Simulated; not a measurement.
# SrMoMgO6, BLYP: a self-consistent calculation at fixed positions

Program: an electronic-structure code (development build), plane waves with its own PAW datasets. The cell is a crystal's, with a point defect. It was generated, and needn't be a real material.

## Input

Lengths are in Å, energies in eV and positions fractional. Keys for the starting density, mixing and convergence are left out.

```yaml
crystal:
  lattice:
    - [-0.017015, 5.458088, 0.020579]
    - [5.46157, -0.01558, -0.009534]
    - [2.729741, 2.705123, -3.903745]
  atoms:
    - { symbol: Sr, position: [0.716933, 0.217969, 0.484392] }
    - { symbol: Mo, position: [0.998248, 0.003379, 0.977336] }
    - { symbol: Mg, position: [0.510376, 0.542163, 0.012889] }
    - { symbol: O, position: [0.283653, 0.296482, 0.436865] }
    - { symbol: O, position: [0.754791, 0.8026, 0.470323] }
    - { symbol: O, position: [0.164033, 0.208201, 0.045433] }
    - { symbol: O, position: [0.776349, 0.756088, 0.972698] }
    - { symbol: O, position: [0.279027, 0.790802, 0.044494] }
    - { symbol: O, position: [0.762642, 0.203583, 0.957409] }
kpoints:
  mp_grid: { grid: [4, 4, 5], shift: [0.0, 0.5, 0.0] }
magnetization:
  spin_polarized: false
scf:
  occupations: { method: fermi_dirac }
  lower_state_search: "off"
hamiltonian:
  pseudopotentials: { kind: paw }
  xc: blyp
total_charge: -1
basis:
  ecutwfc: 420
```

## Result

- Free energy: -13861.5687 eV per cell, -1540.1743 eV per atom (its zero depends on the PAW datasets)
- Energy extrapolated to zero smearing: -13861.4699 eV per cell
- Valence electrons: 71
- k-points at the start of the run: 40
- Spin: not polarised

Electrons near each atom are the smooth valence density's integral over a sphere (radii in Å: Sr 1.40, Mo 1.40, Mg 1.40, O 0.95). The spheres may overlap, only waves up to 11 Å⁻¹ are summed, and the values aren't ionic charges.

| Atom | Electrons |
|---|---|
| Sr 1 | 8.22 |
| Mo 2 | 14.73 |
| Mg 3 | 11.35 |
| O 4 | 5.77 |
| O 5 | 5.73 |
| O 6 | 5.85 |
| O 7 | 5.90 |
| O 8 | 5.73 |
| O 9 | 5.87 |

Long-wave Fourier components of the smooth valence density, as its integral over the cell times exp(-iG·r), in electrons:

| h k l | d, Å | Re | Im |
|---|---|---|---|
| 1 0 0 | 4.492 | 2.63 | 7.99 |
| 0 1 1 | 4.485 | 3.75 | 10.6 |
| 0 1 0 | 4.470 | 8.20 | -4.33 |
| 1 0 1 | 4.459 | 1.58 | -2.90 |
| 0 0 1 | 3.909 | 21.1 | -3.53 |
| 1 -1 0 | 3.872 | 21.1 | 6.02 |
| 1 1 1 | 3.849 | 20.1 | -9.71 |
| 1 -1 -1 | 2.762 | 9.53 | 3.78 |
| 1 1 0 | 2.747 | 10.2 | -0.19 |
| 1 -1 1 | 2.740 | 10.2 | -0.05 |
| 1 1 2 | 2.739 | 4.73 | -2.57 |
| 0 2 1 | 2.731 | 9.81 | -5.63 |
| 2 0 1 | 2.729 | 10.7 | 1.91 |
| 1 0 -1 | 2.359 | 6.65 | -3.92 |

This state isn't known to be the ground state.
